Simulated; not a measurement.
# Bi2Ag4ClGd, PBEsol +U: a self-consistent calculation at fixed positions

Program: an electronic-structure code (development build), plane waves with its own PAW datasets. The cell is a known structure type with other elements put in, at an estimated volume. It was generated, and needn't be a real material.

## Input

Lengths are in Å, energies in eV and positions fractional. Keys for the starting density, mixing and convergence are left out.

```yaml
crystal:
  lattice:
    - [4.19544, 0.0, 0.0]
    - [0.0, 4.19544, 0.0]
    - [0.0, 0.0, 9.657804]
  atoms:
    - { symbol: Bi, position: [0.5, 0.5, 0.7176] }
    - { symbol: Bi, position: [0.5, 0.5, 0.2824] }
    - { symbol: Ag, position: [0.5, 0.0, 0.843] }
    - { symbol: Ag, position: [0.0, 0.5, 0.843] }
    - { symbol: Ag, position: [0.5, 0.0, 0.157] }
    - { symbol: Ag, position: [0.0, 0.5, 0.157] }
    - { symbol: Cl, position: [0.0, 0.0, 0.5] }
    - { symbol: Gd, position: [0.0, 0.0, 0.0] }
kpoints:
  mp_grid: { grid: [4, 4, 2], shift: [0.0, 0.0, 0.0] }
magnetization:
  spin_polarized: false
scf:
  occupations: { method: fermi_dirac }
hamiltonian:
  pseudopotentials: { kind: paw }
  xc: pbesol
  hubbard:
    projectors: all-electron-ortho-atomic
    sites: [{ species: Ag, l: d, u_eff: 7.19 }]
basis:
  ecutwfc: 420
```

## Result

- Free energy: -64842.6929 eV per cell, -8105.3366 eV per atom (its zero depends on the PAW datasets)
- Energy extrapolated to zero smearing: -64842.2441 eV per cell
- Valence electrons: 131
- k-points at the start of the run: 12
- Spin: not polarised

Electrons near each atom are the smooth valence density's integral over a sphere (radii in Å: Bi 1.40, Ag 1.40, Cl 1.28, Gd 1.40). The spheres may overlap, only waves up to 11 Å⁻¹ are summed, and the values aren't ionic charges.

| Atom | Electrons |
|---|---|
| Bi 1 | 13.29 |
| Bi 2 | 13.29 |
| Ag 3 | 18.76 |
| Ag 4 | 18.76 |
| Ag 5 | 18.76 |
| Ag 6 | 18.76 |
| Cl 7 | 6.09 |
| Gd 8 | 16.50 |

Eigenvalues of the Hubbard occupation matrices (for one spin):

- Ag 3 4d: 0.97 0.97 0.98 0.98 0.98
- Ag 4 4d: 0.97 0.97 0.98 0.98 0.98
- Ag 5 4d: 0.97 0.97 0.98 0.98 0.98
- Ag 6 4d: 0.97 0.97 0.98 0.98 0.98

Long-wave Fourier components of the smooth valence density, as its integral over the cell times exp(-iG·r), in electrons:

| h k l | d, Å | Re | Im |
|---|---|---|---|
| 0 0 1 | 9.658 | 44.6 | 0.00 |
| 0 0 2 | 4.829 | -26.1 | 0.00 |
| 0 1 0 | 4.195 | -2.63 | 0.00 |
| 1 0 0 | 4.195 | -2.63 | 0.00 |
| 0 1 1 | 3.848 | 11.8 | 0.00 |
| 0 1 -1 | 3.848 | 11.8 | 0.00 |
| 1 0 1 | 3.848 | 11.8 | 0.00 |
| 1 0 -1 | 3.848 | 11.8 | 0.00 |
| 0 0 3 | 3.219 | -35.2 | 0.00 |
| 0 1 2 | 3.167 | 30.1 | 0.00 |
| 0 1 -2 | 3.167 | 30.1 | 0.00 |
| 1 0 2 | 3.167 | 30.1 | 0.00 |
| 1 0 -2 | 3.167 | 30.1 | 0.00 |
| 1 1 0 | 2.967 | -20.6 | 0.00 |

This state isn't known to be the ground state.
